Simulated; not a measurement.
# Rb2O4Yb2, r2SCAN: a self-consistent calculation at fixed positions

Program: an electronic-structure code (development build), plane waves with its own PAW datasets. The cell is disordered. It was generated, and needn't be a real material.

## Input

Lengths are in Å, energies in eV and positions fractional. Keys for the starting density, mixing and convergence are left out.

```yaml
crystal:
  lattice:
    - [5.854324, 1.423466, -0.031701]
    - [0.023075, 4.947457, 0.337838]
    - [-1.31628, -0.911969, 5.061201]
  atoms:
    - { symbol: Rb, position: [0.897001, 0.601513, 0.160525] }
    - { symbol: Rb, position: [0.565114, 0.21228, 0.311364] }
    - { symbol: O, position: [0.713569, 0.048692, 0.90901] }
    - { symbol: O, position: [0.759509, 0.6577, 0.574062] }
    - { symbol: O, position: [0.182833, 0.782768, 0.988802] }
    - { symbol: O, position: [0.4629, 0.745963, 0.153757] }
    - { symbol: Yb, position: [0.355436, 0.796967, 0.549919] }
    - { symbol: Yb, position: [0.172668, 0.36758, 0.734521] }
kpoints:
  mp_grid: { grid: [3, 4, 4], shift: [0.5, 0.0, 0.5] }
magnetization:
  spin_polarized: false
scf:
  occupations: { method: gaussian, width: 0.1686 }
  lower_state_search: standard
hamiltonian:
  pseudopotentials: { kind: paw }
  xc: r2scan
basis:
  ecutwfc: 500
```

## Result

- Free energy: -36436.7846 eV per cell, -4554.5981 eV per atom (its zero depends on the PAW datasets)
- Energy extrapolated to zero smearing: -36436.7451 eV per cell
- Valence electrons: 90
- k-points at the start of the run: 24
- Spin: not polarised

Electrons near each atom are the smooth valence density's integral over a sphere (radii in Å: Rb 1.40, O 0.95, Yb 1.40). The spheres may overlap, only waves up to 11 Å⁻¹ are summed, and the values aren't ionic charges.

| Atom | Electrons |
|---|---|
| Rb 1 | 7.62 |
| Rb 2 | 7.60 |
| O 3 | 5.44 |
| O 4 | 5.56 |
| O 5 | 5.53 |
| O 6 | 5.57 |
| Yb 7 | 22.13 |
| Yb 8 | 22.10 |

Long-wave Fourier components of the smooth valence density, as the integral over the cell of the density times exp(-iG·r), in electrons:

| h k l | d, Å | Re | Im |
|---|---|---|---|
| 1 0 0 | 5.632 | -8.13 | -23.0 |
| 0 0 1 | 5.082 | -12.1 | 16.5 |
| 0 1 0 | 4.810 | -8.11 | 15.7 |
| 1 0 -1 | 4.412 | -8.11 | 1.24 |
| 1 1 0 | 4.133 | -10.1 | -6.39 |
| 1 1 -1 | 3.652 | -0.51 | 29.8 |
| 0 1 -1 | 3.568 | -7.46 | -2.59 |
| 0 1 1 | 3.423 | 9.58 | -15.5 |
| 1 0 1 | 3.349 | 29.7 | 19.4 |
| 1 -1 0 | 3.316 | -17.9 | 17.3 |
| 1 -1 -1 | 2.959 | 25.6 | -7.28 |
| 1 1 1 | 2.892 | -2.37 | 2.83 |
| 2 0 0 | 2.816 | -16.3 | 0.41 |
| 2 0 -1 | 2.805 | -7.05 | 6.33 |

This state isn't known to be the ground state.
